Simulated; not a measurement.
# W4O6, HSE06: a self-consistent calculation at fixed positions

Program: an electronic-structure code (development build), plane waves with its own PAW datasets. The cell is a known structure type with other elements put in, at an estimated volume. It was generated, and needn't be a real material.

## Input

Lengths are in Å, energies in eV and positions fractional. Keys for the starting density, mixing and convergence are left out.

```yaml
crystal:
  lattice:
    - [2.384049, 4.129283, 0.0]
    - [-2.384049, 4.129283, 0.0]
    - [0.0, -2.752852, 4.337764]
  atoms:
    - { symbol: W, position: [0.35219, 0.35219, 0.05657] }
    - { symbol: W, position: [0.14781, 0.14781, 0.44343] }
    - { symbol: W, position: [0.64781, 0.64781, 0.94343] }
    - { symbol: W, position: [0.85219, 0.85219, 0.55657] }
    - { symbol: O, position: [0.94369, 0.55631, 0.75] }
    - { symbol: O, position: [0.25, 0.94369, 0.75] }
    - { symbol: O, position: [0.55631, 0.25, 0.75] }
    - { symbol: O, position: [0.05631, 0.44369, 0.25] }
    - { symbol: O, position: [0.75, 0.05631, 0.25] }
    - { symbol: O, position: [0.44369, 0.75, 0.25] }
kpoints:
  mp_grid: { grid: [3, 3, 3], shift: [0, 0, 0] }
magnetization:
  spin_polarized: false
scf:
  occupations: { method: fermi_dirac }
hamiltonian:
  pseudopotentials: { kind: paw }
  xc: hse06
basis:
  ecutwfc: 420
```

## Result

The hybrid ran on the mesh above. Its free energy and density were then corrected to a 5×5×4 mesh, by adding the change that a PBE run showed between the two meshes.

- Free energy: -44929.9863 eV per cell, -4492.9986 eV per atom (its zero depends on the PAW datasets)
- Valence electrons: 92
- k-points at the start of the run: 6
- Spin: not polarised

Electrons near each atom are the smooth valence density's integral over a sphere (radii in Å: W 1.40, O 0.95). The spheres may overlap, only waves up to 11 Å⁻¹ are summed, and the values aren't ionic charges.

| Atom | Electrons |
|---|---|
| W 1 | 14.38 |
| W 2 | 14.38 |
| W 3 | 14.38 |
| W 4 | 14.38 |
| O 5 | 6.22 |
| O 6 | 6.22 |
| O 7 | 6.22 |
| O 8 | 6.22 |
| O 9 | 6.22 |
| O 10 | 6.22 |

Long-wave Fourier components of the smooth valence density, as its integral over the cell times exp(-iG·r), in electrons:

| h k l | d, Å | Re | Im |
|---|---|---|---|
| 1 0 -1 | 3.486 | -12.7 | 0.00 |
| 1 1 0 | 3.486 | -12.7 | 0.00 |
| 0 1 -1 | 3.486 | -12.7 | 0.00 |
| 0 1 1 | 2.555 | -17.9 | 0.00 |
| 1 0 1 | 2.555 | -17.9 | 0.00 |
| 1 1 -2 | 2.555 | -17.9 | 0.00 |
| 1 -1 0 | 2.384 | 11.0 | 0.00 |
| 2 1 -1 | 2.384 | 11.0 | 0.00 |
| 1 2 -1 | 2.384 | 11.0 | 0.00 |
| 0 0 2 | 2.169 | -6.25 | 0.00 |
| 1 -1 1 | 2.089 | 16.4 | 0.00 |
| 1 -1 -1 | 2.089 | -16.4 | 0.00 |
| 2 1 0 | 2.089 | -16.4 | 0.00 |
| 1 2 0 | 2.089 | 16.4 | 0.00 |

This state isn't known to be the ground state.
